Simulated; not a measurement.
# CdGe2Te4, PBE: a self-consistent calculation at fixed positions

Program: an electronic-structure code (development build), plane waves with its own PAW datasets. The cell is a known structure type with other elements put in, then strained and with its atoms displaced. It was generated, and needn't be a real material.

## Input

Lengths are in Å, energies in eV and positions fractional. Keys for the starting density, mixing and convergence are left out.

```yaml
crystal:
  lattice:
    - [0.008189, 6.121719, -0.054612]
    - [6.129336, 0.008189, 0.02161]
    - [3.047169, 3.119527, -6.126563]
  atoms:
    - { symbol: Cd, position: [0.03098, 0.021653, 0.980692] }
    - { symbol: Ge, position: [0.50222, 0.501438, 0.002881] }
    - { symbol: Ge, position: [0.762364, 0.249944, 0.49713] }
    - { symbol: Te, position: [0.368628, 0.368648, 0.739531] }
    - { symbol: Te, position: [0.653375, 0.1201, 0.253535] }
    - { symbol: Te, position: [0.848624, 0.807729, 0.767132] }
    - { symbol: Te, position: [0.138738, 0.649558, 0.228373] }
kpoints:
  mp_grid: { grid: [4, 4, 3], shift: [0.5, 0.5, 0.5] }
magnetization:
  spin_polarized: false
scf:
  occupations: { method: fermi_dirac }
  lower_state_search: "off"
hamiltonian:
  pseudopotentials: { kind: paw }
  xc: pbe
basis:
  ecutwfc: 420
```

## Result

- Free energy: -44762.6224 eV per cell, -6394.6603 eV per atom (its zero depends on the PAW datasets)
- Energy extrapolated to zero smearing: -44762.5541 eV per cell
- Valence electrons: 112
- k-points at the start of the run: 24
- Spin: not polarised

Electrons near each atom are the smooth valence density's integral over a sphere (radii in Å: Cd 1.40, Ge 1.40, Te 1.40). The spheres may overlap, only waves up to 11 Å⁻¹ are summed, and the values aren't ionic charges.

| Atom | Electrons |
|---|---|
| Cd 1 | 19.07 |
| Ge 2 | 13.04 |
| Ge 3 | 12.82 |
| Te 4 | 14.25 |
| Te 5 | 14.19 |
| Te 6 | 14.22 |
| Te 7 | 14.21 |

Long-wave Fourier components of the smooth valence density, as its integral over the cell times exp(-iG·r), in electrons:

| h k l | d, Å | Re | Im |
|---|---|---|---|
| 0 0 1 | 6.109 | 19.8 | 1.73 |
| 1 0 1 | 5.512 | 7.08 | -15.0 |
| 0 1 0 | 5.494 | 2.63 | -10.0 |
| 0 1 1 | 5.463 | 3.74 | 9.59 |
| 1 0 0 | 5.434 | 5.50 | 10.7 |
| 1 1 1 | 4.337 | 17.0 | -13.8 |
| 1 -1 0 | 4.325 | 15.9 | -1.47 |
| 1 -1 1 | 3.560 | 39.2 | 41.7 |
| 1 1 2 | 3.549 | 40.2 | -44.1 |
| 1 1 0 | 3.524 | 32.1 | 34.5 |
| 1 -1 -1 | 3.501 | 30.4 | -45.7 |
| 1 0 2 | 3.419 | -0.02 | 9.97 |
| 0 1 -1 | 3.403 | 4.67 | 14.1 |
| 0 1 2 | 3.381 | 5.72 | -7.32 |

This state isn't known to be the ground state.
